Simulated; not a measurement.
# TmF3Cs, r2SCAN +U with spin-orbit coupling: a self-consistent calculation at fixed positions

Program: an electronic-structure code (development build), plane waves with its own PAW datasets. The cell is a known structure type with other elements put in, at an estimated volume, with no exact symmetry. It was generated, and needn't be a real material.

## Input

Lengths are in Å, energies in eV and positions fractional. Keys for the starting density, mixing and convergence are left out.

```yaml
crystal:
  lattice:
    - [4.69204519, 0.0, 0.0]
    - [0.0, 4.69204519, 0.0]
    - [0.0, 0.0, 4.69204519]
  atoms:
    - { symbol: Tm, position: [0.001269016, 0.991325133, 0.004362076] }
    - { symbol: F, position: [0.502813394, 0.005466297, 0.992975393] }
    - { symbol: F, position: [0.007083817, 0.503967291, 0.000141554] }
    - { symbol: F, position: [0.998945195, 0.99555461, 0.495051982] }
    - { symbol: Cs, position: [0.491176549, 0.50359303, 0.497738106] }
kpoints:
  mp_grid: { grid: [4, 4, 4], shift: [0.0, 0.0, 0.0] }
magnetization:
  noncollinear: true
  spin_orbit: true
scf:
  occupations: { method: fermi_dirac, width: 0.0629 }
hamiltonian:
  pseudopotentials: { kind: paw_fr }
  xc: r2scan
  hubbard:
    projectors: all-electron-ortho-atomic
    sites: [{ species: Tm, l: f, u: 6.03, j: 0.84 }]
basis:
  ecutwfc: 500
```

## Result

- Free energy: -21009.2082 eV per cell, -4201.8416 eV per atom (its zero depends on the PAW datasets)
- Energy extrapolated to zero smearing: -21009.1618 eV per cell
- Valence electrons: 53
- k-points at the start of the run: 36
- Spin: spinor wavefunctions, with every site's spin moment under 0.01 μB

Electrons near each atom are the smooth valence density's integral over a sphere (radii in Å: Tm 1.40, F 0.96, Cs 1.40). The spheres may overlap, only waves up to 11 Å⁻¹ are summed, and the values aren't ionic charges.

| Atom | Electrons |
|---|---|
| Tm 1 | 20.92 |
| F 2 | 6.71 |
| F 3 | 6.72 |
| F 4 | 6.71 |
| Cs 5 | 6.67 |

Eigenvalues of the Hubbard occupation matrices (spin and orbital together):

- Tm 1 4f: 0.44 0.44 1.00 1.00 1.00 1.00 1.00 1.00 1.00 1.00 1.00 1.00 1.00 1.00

Long-wave Fourier components of the smooth valence density, as its integral over the cell times exp(-iG·r), in electrons:

| h k l | d, Å | Re | Im |
|---|---|---|---|
| 0 0 1 | 4.692 | 20.1 | -0.52 |
| 0 1 0 | 4.692 | 20.1 | 1.29 |
| 1 0 0 | 4.692 | 20.1 | -0.59 |
| 0 1 1 | 3.318 | 14.5 | 0.29 |
| 0 1 -1 | 3.318 | 14.4 | 0.94 |
| 1 0 1 | 3.318 | 14.5 | -0.99 |
| 1 0 -1 | 3.318 | 14.5 | 0.72 |
| 1 1 0 | 3.318 | 14.5 | 1.81 |
| 1 -1 0 | 3.318 | 14.5 | -0.88 |
| 1 1 1 | 2.709 | -3.01 | 0.24 |
| 1 1 -1 | 2.709 | -3.04 | 1.91 |
| 1 -1 1 | 2.709 | -3.07 | -1.83 |
| 1 -1 -1 | 2.709 | -3.03 | -0.16 |
| 0 0 2 | 2.346 | 29.1 | 0.00 |

A later search on this cell and these settings reached a state 351 meV per atom lower, so the state above isn't the ground state. An open f shell has many self-consistent states, and a run often ends in a higher one.
